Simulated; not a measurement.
# As4Eu2Mn4, a composed functional: a self-consistent calculation at fixed positions

Program: an electronic-structure code (development build), plane waves with its own PAW datasets. The cell is a slab in vacuum. It was generated, and needn't be a real material.

## Input

Lengths are in Å, energies in eV and positions fractional. Keys for the starting density, mixing and convergence are left out.

```yaml
crystal:
  lattice:
    - [7.604, 0.0, 0.0]
    - [3.795545, -7.713294, 0.0]
    - [0.0, 0.0, 17.216776]
  atoms:
    - { symbol: As, position: [0.674158, 0.816504, 0.092849] }
    - { symbol: As, position: [0.148871, 0.889273, 0.214387] }
    - { symbol: As, position: [0.78711, 0.276611, 0.035771] }
    - { symbol: As, position: [0.23674, 0.369592, 0.155786] }
    - { symbol: Eu, position: [0.217356, 0.042284, 0.060486] }
    - { symbol: Eu, position: [0.682558, 0.115332, 0.186889] }
    - { symbol: Mn, position: [0.379153, 0.404849, 0.012674] }
    - { symbol: Mn, position: [0.850066, 0.480963, 0.131047] }
    - { symbol: Mn, position: [0.086566, 0.698479, 0.107887] }
    - { symbol: Mn, position: [0.520327, 0.795924, 0.236513] }
kpoints:
  mp_grid: { grid: [3, 3, 1], shift: [0.5, 0.5, 0.0] }
magnetization:
  spin_polarized: false
scf:
  occupations: { method: fermi_dirac, width: 0.0977 }
  lower_state_search: "off"
hamiltonian:
  pseudopotentials: { kind: paw }
  xc:
    exchange: { pbe: { weight: 1.0, kappa: 0.683, mu: 0.1954 } }
    correlation: pbesol
basis:
  ecutwfc: 420
```

## Result

- Free energy: -52437.9091 eV per cell, -5243.7909 eV per atom (its zero depends on the PAW datasets)
- Energy extrapolated to zero smearing: -52436.5287 eV per cell
- Valence electrons: 154
- k-points at the start of the run: 5
- Spin: not polarised

Electrons near each atom are the smooth valence density's integral over a sphere (radii in Å: As 1.40, Eu 1.40, Mn 1.40). The spheres may overlap, only waves up to 11 Å⁻¹ are summed, and the values aren't ionic charges.

| Atom | Electrons |
|---|---|
| As 1 | 13.87 |
| As 2 | 13.88 |
| As 3 | 13.87 |
| As 4 | 13.86 |
| Eu 5 | 14.65 |
| Eu 6 | 14.64 |
| Mn 7 | 13.82 |
| Mn 8 | 13.96 |
| Mn 9 | 13.94 |
| Mn 10 | 13.89 |

Long-wave Fourier components of the smooth valence density, as its integral over the cell times exp(-iG·r), in electrons:

| h k l | d, Å | Re | Im |
|---|---|---|---|
| 0 0 1 | 17.217 | 97.7 | -95.7 |
| 0 0 2 | 8.608 | 2.57 | -93.2 |
| 0 1 0 | 7.713 | 4.38 | 0.99 |
| 0 1 1 | 7.039 | 6.56 | -22.2 |
| 0 1 -1 | 7.039 | -20.2 | -0.56 |
| 1 0 0 | 6.823 | -0.38 | -3.83 |
| 1 1 0 | 6.818 | -1.39 | 0.71 |
| 1 0 1 | 6.343 | 3.15 | -2.67 |
| 1 0 -1 | 6.343 | 5.33 | -1.19 |
| 1 1 1 | 6.339 | -3.26 | 9.91 |
| 1 1 -1 | 6.339 | 1.14 | -0.70 |
| 0 1 2 | 5.745 | -15.1 | -22.9 |
| 0 1 -2 | 5.745 | -20.6 | -26.1 |
| 0 0 3 | 5.739 | -27.5 | -32.0 |

This state isn't known to be the ground state.
